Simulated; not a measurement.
# O6Sr2ReDy, PBE +U: a self-consistent calculation at fixed positions

Program: an electronic-structure code (development build), plane waves with its own PAW datasets. The cell is strained, with displaced atoms. It was generated, and needn't be a real material.

## Input

Lengths are in Å, energies in eV and positions fractional. Keys for the starting density, mixing and convergence are left out.

```yaml
crystal:
  lattice:
    - [-0.057535, 4.371922, 4.436716]
    - [4.19449, 0.213993, 4.165188]
    - [4.329686, 4.23559, 0.078797]
  atoms:
    - { symbol: O, position: [0.755412, 0.244034, 0.2575] }
    - { symbol: O, position: [0.235554, 0.740545, 0.274747] }
    - { symbol: O, position: [0.264494, 0.748921, 0.752478] }
    - { symbol: O, position: [0.736705, 0.258948, 0.749789] }
    - { symbol: O, position: [0.222988, 0.252636, 0.756896] }
    - { symbol: O, position: [0.741213, 0.750081, 0.258792] }
    - { symbol: Sr, position: [0.254647, 0.233026, 0.236753] }
    - { symbol: Sr, position: [0.742911, 0.759775, 0.75702] }
    - { symbol: Re, position: [0.993468, 0.985482, 0.010511] }
    - { symbol: Dy, position: [0.492496, 0.503339, 0.493982] }
kpoints:
  mp_grid: { grid: [4, 4, 4], shift: [0.0, 0.5, 0.5] }
magnetization:
  spin_polarized: false
scf:
  occupations: { method: fermi_dirac }
hamiltonian:
  pseudopotentials: { kind: paw }
  xc: pbe
  hubbard:
    projectors: all-electron-ortho-atomic
    sites: [{ species: Dy, l: f, u_eff: 5.94 }]
total_charge: -1
basis:
  ecutwfc: 420
```

## Result

- Free energy: -31956.8725 eV per cell, -3195.6872 eV per atom (its zero depends on the PAW datasets)
- Energy extrapolated to zero smearing: -31956.7301 eV per cell
- Valence electrons: 92
- k-points at the start of the run: 32
- Spin: not polarised

Electrons near each atom are the smooth valence density's integral over a sphere (radii in Å: O 0.95, Sr 1.40, Re 1.40, Dy 1.40). The spheres may overlap, only waves up to 11 Å⁻¹ are summed, and the values aren't ionic charges.

| Atom | Electrons |
|---|---|
| O 1 | 5.66 |
| O 2 | 5.71 |
| O 3 | 5.65 |
| O 4 | 5.66 |
| O 5 | 5.65 |
| O 6 | 5.68 |
| Sr 7 | 7.97 |
| Sr 8 | 7.97 |
| Re 9 | 13.59 |
| Dy 10 | 18.66 |

Eigenvalues of the Hubbard occupation matrices (for one spin):

- Dy 10 4f: 0.02 0.03 0.65 0.99 0.99 1.00 1.00

Long-wave Fourier components of the smooth valence density, as its integral over the cell times exp(-iG·r), in electrons:

| h k l | d, Å | Re | Im |
|---|---|---|---|
| 1 0 0 | 5.083 | -4.98 | -0.20 |
| 1 1 1 | 4.995 | -5.65 | -0.35 |
| 0 0 1 | 4.867 | -5.05 | -1.25 |
| 0 1 0 | 4.666 | -4.27 | 1.35 |
| 0 1 1 | 4.287 | 24.2 | -1.34 |
| 1 1 0 | 4.247 | 24.0 | 0.84 |
| 1 0 1 | 4.185 | 23.9 | 0.25 |
| 2 1 1 | 3.114 | 21.7 | -0.80 |
| 1 0 -1 | 3.089 | 21.5 | 1.20 |
| 1 1 2 | 3.027 | 21.0 | 3.55 |
| 1 -1 0 | 2.964 | 20.5 | 1.40 |
| 1 2 1 | 2.950 | 20.2 | 2.61 |
| 0 1 -1 | 2.864 | 19.8 | -0.07 |
| 2 1 0 | 2.650 | -5.57 | 0.35 |

This state isn't known to be the ground state.
